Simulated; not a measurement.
# Pt6Na2, revPBE with spin-orbit coupling: a self-consistent calculation at fixed positions

Program: an electronic-structure code (development build), plane waves with its own PAW datasets. The cell is a known structure type with other elements put in, at an estimated volume. It was generated, and needn't be a real material.

## Input

Lengths are in Å, energies in eV and positions fractional. Keys for the starting density, mixing and convergence are left out.

```yaml
crystal:
  lattice:
    - [0.0, 0.0, 6.217901]
    - [5.006654, -3.545294, 3.108951]
    - [5.006654, 3.545294, -3.108951]
  atoms:
    - { symbol: Pt, position: [0.5, 0.0, 0.5] }
    - { symbol: Pt, position: [0.0, 0.0, 0.5] }
    - { symbol: Pt, position: [0.5, 0.5, 0.0] }
    - { symbol: Pt, position: [0.0, 0.5, 0.0] }
    - { symbol: Na, position: [0.5, 0.0, 0.0] }
    - { symbol: Pt, position: [0.5, 0.5, 0.5] }
    - { symbol: Pt, position: [0.0, 0.5, 0.5] }
    - { symbol: Na, position: [0.0, 0.0, 0.0] }
kpoints:
  mp_grid: { grid: [4, 3, 3], shift: [0.5, 0.5, 0.5] }
magnetization:
  noncollinear: true
  spin_orbit: true
scf:
  occupations: { method: cold, width: 0.0301 }
hamiltonian:
  pseudopotentials: { kind: paw_fr }
  xc: revpbe
basis:
  ecutwfc: 420
```

## Result

- Free energy: -78373.0450 eV per cell, -9796.6306 eV per atom (its zero depends on the PAW datasets)
- Energy extrapolated to zero smearing: -78373.0450 eV per cell
- Valence electrons: 126
- k-points at the start of the run: 12
- Spin: spinor wavefunctions, with every site's spin moment under 0.01 μB

Electrons near each atom are the smooth valence density's integral over a sphere (radii in Å: Pt 1.40, Na 1.40). The spheres may overlap, only waves up to 11 Å⁻¹ are summed, and the values aren't ionic charges.

| Atom | Electrons |
|---|---|
| Pt 1 | 16.46 |
| Pt 2 | 16.46 |
| Pt 3 | 16.46 |
| Pt 4 | 16.46 |
| Na 5 | 8.17 |
| Pt 6 | 16.40 |
| Pt 7 | 16.40 |
| Na 8 | 8.17 |

Long-wave Fourier components of the smooth valence density, as its integral over the cell times exp(-iG·r), in electrons:

| h k l | d, Å | Re | Im |
|---|---|---|---|
| 0 0 1 | 5.787 | -15.2 | 0.00 |
| 0 1 0 | 5.787 | -15.2 | 0.00 |
| 0 1 1 | 5.007 | -14.3 | 0.00 |
| 0 1 -1 | 3.545 | -10.9 | 0.00 |
| 2 1 -1 | 3.109 | -8.81 | 0.00 |
| 0 1 2 | 3.020 | -8.65 | 0.00 |
| 0 2 1 | 3.020 | -8.65 | 0.00 |
| 0 0 2 | 2.893 | 75.4 | 0.00 |
| 0 2 0 | 2.893 | 75.4 | 0.00 |
| 2 1 -2 | 2.739 | -6.93 | 0.00 |
| 2 2 -1 | 2.739 | -6.93 | 0.00 |
| 2 0 -1 | 2.739 | -6.89 | 0.00 |
| 2 1 0 | 2.739 | -6.89 | 0.00 |
| 2 0 -2 | 2.641 | 69.5 | 0.00 |

This state isn't known to be the ground state.
